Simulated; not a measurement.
# AuCrS2, r2SCAN: a self-consistent calculation at fixed positions

Program: an electronic-structure code (development build), plane waves with its own PAW datasets. The cell is strained, with displaced atoms. It was generated, and needn't be a real material.

## Input

Lengths are in Å, energies in eV and positions fractional. Keys for the starting density, mixing and convergence are left out.

```yaml
crystal:
  lattice:
    - [1.730391, 3.049837, -0.028462]
    - [-1.742158, 3.056631, 0.013477]
    - [-1.824398, 1.003363, 7.15037]
  atoms:
    - { symbol: Au, position: [0.902759, 0.300504, 0.489091] }
    - { symbol: Cr, position: [0.402025, 0.393403, 0.01258] }
    - { symbol: S, position: [0.932643, 0.057358, 0.838641] }
    - { symbol: S, position: [0.582726, 0.621526, 0.180107] }
kpoints:
  mp_grid: { grid: [6, 6, 3], shift: [0.0, 0.5, 0.5] }
magnetization:
  spin_polarized: true
scf:
  occupations: { method: fermi_dirac, width: 0.073 }
hamiltonian:
  pseudopotentials: { kind: paw }
  xc: r2scan
basis:
  ecutwfc: 500
```

## Result

- Free energy: -18357.9092 eV per cell, -4589.4773 eV per atom (its zero depends on the PAW datasets)
- Energy extrapolated to zero smearing: -18357.9005 eV per cell
- Valence electrons: 45
- k-points at the start of the run: 54
- Spin: collinear
- Total spin moment of the cell: about 2.9 μB

Electrons near each atom are the smooth valence density's integral over a sphere (radii in Å: Au 1.40, Cr 1.40, S 1.32). The spheres may overlap, only waves up to 11 Å⁻¹ are summed, and the values aren't ionic charges. The spin moments are the program's own, from other spheres that don't overlap.

| Atom | Electrons | Spin moment, μB |
|---|---|---|
| Au 1 | 17.80 | 0.01 |
| Cr 2 | 14.21 | 2.14 |
| S 3 | 5.60 | -0.01 |
| S 4 | 5.95 | -0.03 |

Long-wave Fourier components of the smooth valence density, as its integral over the cell times exp(-iG·r), in electrons:

| h k l | d, Å | Re | Im |
|---|---|---|---|
| 0 0 1 | 7.130 | 0.46 | -2.47 |
| 0 0 2 | 3.565 | 19.9 | 0.67 |
| 1 1 0 | 3.025 | 9.55 | -4.61 |
| 0 1 1 | 3.001 | -2.04 | 10.2 |
| 1 0 0 | 2.974 | 1.98 | 3.66 |
| 1 1 1 | 2.932 | -1.38 | 19.8 |
| 1 0 -1 | 2.918 | -16.8 | -14.6 |
| 0 1 0 | 2.895 | -10.2 | -15.5 |
| 1 1 -1 | 2.657 | 2.81 | 16.6 |
| 0 1 2 | 2.653 | -7.54 | -12.1 |
| 1 0 1 | 2.599 | -14.8 | -6.81 |
| 1 0 -2 | 2.491 | 2.99 | -4.85 |
| 1 1 2 | 2.479 | 5.17 | 0.72 |
| 0 1 -1 | 2.448 | -3.53 | 1.11 |

This state isn't known to be the ground state.
